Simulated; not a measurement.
# Cd12Yb, PBE: a self-consistent calculation at fixed positions

Program: an electronic-structure code (development build), plane waves with its own PAW datasets. The system is an isolated atom, molecule or cluster in a periodic box.

## Input

Lengths are in Å, energies in eV and positions fractional. Keys for the starting density, mixing and convergence are left out.

```yaml
crystal:
  lattice:
    - [18.873076, 0.0, 0.0]
    - [0.0, 18.873076, 0.0]
    - [0.0, 0.0, 18.873076]
  atoms:
    - { symbol: Cd, position: [0.324542646, 0.498206804, 0.392793452] }
    - { symbol: Cd, position: [0.410735918, 0.348915656, 0.392793452] }
    - { symbol: Cd, position: [0.675492449, 0.498206804, 0.392793452] }
    - { symbol: Cd, position: [0.413824276, 0.549753585, 0.677100623] }
    - { symbol: Cd, position: [0.589299177, 0.348915656, 0.392793452] }
    - { symbol: Cd, position: [0.500017547, 0.400462437, 0.677100623] }
    - { symbol: Cd, position: [0.586210819, 0.549753585, 0.677100623] }
    - { symbol: Yb, position: [0.5, 0.5, 0.5], spin: 1 }
    - { symbol: Cd, position: [0.500017547, 0.297368875, 0.534947038] }
    - { symbol: Cd, position: [0.413824276, 0.652847147, 0.392793452] }
    - { symbol: Cd, position: [0.586210819, 0.652847147, 0.392793452] }
    - { symbol: Cd, position: [0.324542646, 0.601300366, 0.534947038] }
    - { symbol: Cd, position: [0.675492449, 0.601300366, 0.534947038] }
kpoints:
  mp_grid: { grid: [1, 1, 1], shift: [0.0, 0.0, 0.0] }
magnetization:
  spin_polarized: true
scf:
  occupations: { method: fermi_dirac }
hamiltonian:
  pseudopotentials: { kind: paw }
  xc: pbe
basis:
  ecutwfc: 420
```

## Result

- Free energy: -112841.2105 eV per cell, -8680.0931 eV per atom (its zero depends on the PAW datasets)
- Energy extrapolated to zero smearing: -112841.1812 eV per cell
- Valence electrons: 264
- k-points at the start of the run: 1
- Spin: collinear, with every site's spin moment under 0.01 μB

Electrons near each atom are the smooth valence density's integral over a sphere (radii in Å: Cd 1.40, Yb 1.40). The spheres may overlap, only waves up to 11 Å⁻¹ are summed, and the values aren't ionic charges.

| Atom | Electrons |
|---|---|
| Cd 1 | 18.61 |
| Cd 2 | 18.61 |
| Cd 3 | 18.61 |
| Cd 4 | 18.61 |
| Cd 5 | 18.61 |
| Cd 6 | 18.61 |
| Cd 7 | 18.61 |
| Yb 8 | 21.91 |
| Cd 9 | 18.61 |
| Cd 10 | 18.61 |
| Cd 11 | 18.61 |
| Cd 12 | 18.61 |
| Cd 13 | 18.61 |

Long-wave Fourier components of the smooth valence density, as its integral over the cell times exp(-iG·r), in electrons:

| h k l | d, Å | Re | Im |
|---|---|---|---|
| 0 0 1 | 18.873 | -200 | -7.88 |
| 0 1 0 | 18.873 | -200 | 5.00 |
| 1 0 0 | 18.873 | -200 | 0.02 |
| 0 1 1 | 13.345 | 147 | -7.66 |
| 0 1 -1 | 13.345 | 150 | -1.43 |
| 1 0 1 | 13.345 | 149 | -3.15 |
| 1 0 -1 | 13.345 | 149 | 3.12 |
| 1 1 0 | 13.345 | 147 | 8.99 |
| 1 -1 0 | 13.345 | 147 | -9.02 |
| 1 1 1 | 10.896 | -109 | 3.85 |
| 1 1 -1 | 10.896 | -103 | -20.1 |
| 1 -1 1 | 10.896 | -103 | 20.2 |
| 1 -1 -1 | 10.896 | -109 | -3.84 |
| 0 0 2 | 9.437 | 65.1 | 41.9 |

This state isn't known to be the ground state.
